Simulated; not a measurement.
# Se2Si2Zr2, a composed functional: a self-consistent calculation at fixed positions

Program: an electronic-structure code (development build), plane waves with its own PAW datasets. The cell is a known structure type with other elements put in, at an estimated volume. It was generated, and needn't be a real material.

## Input

Lengths are in Å, energies in eV and positions fractional. Keys for the starting density, mixing and convergence are left out.

```yaml
crystal:
  lattice:
    - [3.618721, 0.0, 0.0]
    - [0.0, 3.618721, 0.0]
    - [0.0, 0.0, 8.22483]
  atoms:
    - { symbol: Se, position: [0.0, 0.5, 0.622] }
    - { symbol: Se, position: [0.5, 0.0, 0.378] }
    - { symbol: Si, position: [0.0, 0.0, 0.0] }
    - { symbol: Si, position: [0.5, 0.5, 0.0] }
    - { symbol: Zr, position: [0.0, 0.5, 0.2725] }
    - { symbol: Zr, position: [0.5, 0.0, 0.7275] }
kpoints:
  mp_grid: { grid: [5, 5, 3], shift: [0.0, 0.0, 0.0] }
magnetization:
  spin_polarized: false
scf:
  occupations: { method: fermi_dirac, width: 0.1418 }
  lower_state_search: "off"
hamiltonian:
  pseudopotentials: { kind: paw }
  xc: { exchange: { b88: 0.84, rpw86: 0.16 }, correlation: pbe }
total_charge: -1
basis:
  ecutwfc: 420
```

## Result

- Free energy: -20643.9653 eV per cell, -3440.6609 eV per atom (its zero depends on the PAW datasets)
- Energy extrapolated to zero smearing: -20643.8877 eV per cell
- Valence electrons: 65
- k-points at the start of the run: 12
- Spin: not polarised

Electrons near each atom are the smooth valence density's integral over a sphere (radii in Å: Se 1.40, Si 1.40, Zr 1.40). The spheres may overlap, only waves up to 11 Å⁻¹ are summed, and the values aren't ionic charges.

| Atom | Electrons |
|---|---|
| Se 1 | 15.41 |
| Se 2 | 15.41 |
| Si 3 | 3.59 |
| Si 4 | 3.59 |
| Zr 5 | 10.30 |
| Zr 6 | 10.30 |

Long-wave Fourier components of the smooth valence density, as its integral over the cell times exp(-iG·r), in electrons:

| h k l | d, Å | Re | Im |
|---|---|---|---|
| 0 0 1 | 8.225 | -17.9 | 0.00 |
| 0 0 2 | 4.112 | -10.3 | 0.00 |
| 0 1 1 | 3.312 | 0.00 | -2.93 |
| 0 1 -1 | 3.312 | 0.00 | 2.93 |
| 1 0 1 | 3.312 | 0.00 | 2.93 |
| 1 0 -1 | 3.312 | 0.00 | -2.93 |
| 0 0 3 | 2.742 | 19.5 | 0.00 |
| 0 1 2 | 2.717 | 0.00 | 17.6 |
| 0 1 -2 | 2.717 | 0.00 | -17.6 |
| 1 0 2 | 2.717 | 0.00 | -17.6 |
| 1 0 -2 | 2.717 | 0.00 | 17.6 |
| 1 1 0 | 2.559 | -27.9 | 0.00 |
| 1 -1 0 | 2.559 | -27.9 | 0.00 |
| 1 1 1 | 2.443 | 15.8 | 0.00 |

This state isn't known to be the ground state.
